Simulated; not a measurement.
# O3PbTi, PBE: a self-consistent calculation at fixed positions

Program: an electronic-structure code (development build), plane waves with its own PAW datasets. The cell is strained, with displaced atoms. It was generated, and needn't be a real material.

## Input

Lengths are in Å, energies in eV and positions fractional. Keys for the starting density, mixing and convergence are left out.

```yaml
crystal:
  lattice:
    - [3.85016044, -0.00256465, 0.0153606]
    - [-0.00256465, 3.86003616, -0.01028927]
    - [0.01626912, -0.01089783, 4.06630386]
  atoms:
    - { symbol: O, position: [0.51299304, 0.98999499, 0.61009128] }
    - { symbol: O, position: [0.00947733, 0.50284805, 0.62235221] }
    - { symbol: O, position: [0.49925523, 0.50346582, 0.14043062] }
    - { symbol: Pb, position: [0.98790779, 0.00143809, 0.99374652] }
    - { symbol: Ti, position: [0.49544903, 0.49916021, 0.53843059] }
kpoints:
  mp_grid: { grid: [5, 5, 5], shift: [0.5, 0.0, 0.5] }
magnetization:
  spin_polarized: false
scf:
  occupations: { method: fermi_dirac }
  lower_state_search: "off"
hamiltonian:
  pseudopotentials: { kind: paw }
  xc: pbe
basis:
  ecutwfc: 420
```

## Result

- Free energy: -16111.9149 eV per cell, -3222.3830 eV per atom (its zero depends on the PAW datasets)
- Energy extrapolated to zero smearing: -16111.9149 eV per cell
- Valence electrons: 44
- k-points at the start of the run: 63
- Spin: not polarised

Electrons near each atom are the smooth valence density's integral over a sphere (radii in Å: O 0.95, Pb 1.40, Ti 1.40). The spheres may overlap, only waves up to 11 Å⁻¹ are summed, and the values aren't ionic charges.

| Atom | Electrons |
|---|---|
| O 1 | 5.75 |
| O 2 | 5.75 |
| O 3 | 5.83 |
| Pb 4 | 11.90 |
| Ti 5 | 12.80 |

Long-wave Fourier components of the smooth valence density, as the integral over the cell of the density times exp(-iG·r), in electrons:

| h k l | d, Å | Re | Im |
|---|---|---|---|
| 0 0 1 | 4.066 | -3.42 | 5.32 |
| 0 1 0 | 3.860 | -4.36 | 0.40 |
| 1 0 0 | 3.850 | -4.37 | 0.53 |
| 0 1 -1 | 2.807 | 10.8 | -1.93 |
| 1 0 1 | 2.807 | 11.1 | 2.80 |
| 0 1 1 | 2.792 | 10.5 | 1.44 |
| 1 0 -1 | 2.785 | 11.0 | -1.57 |
| 1 -1 0 | 2.728 | 9.19 | 1.64 |
| 1 1 0 | 2.724 | 9.14 | 1.01 |
| 1 -1 1 | 2.275 | 6.97 | -6.15 |
| 1 1 1 | 2.265 | 7.03 | -6.14 |
| 1 1 -1 | 2.261 | 7.70 | 5.87 |
| 1 -1 -1 | 2.255 | 7.71 | 5.83 |
| 0 0 2 | 2.033 | 8.74 | -11.2 |

This state isn't known to be the ground state.
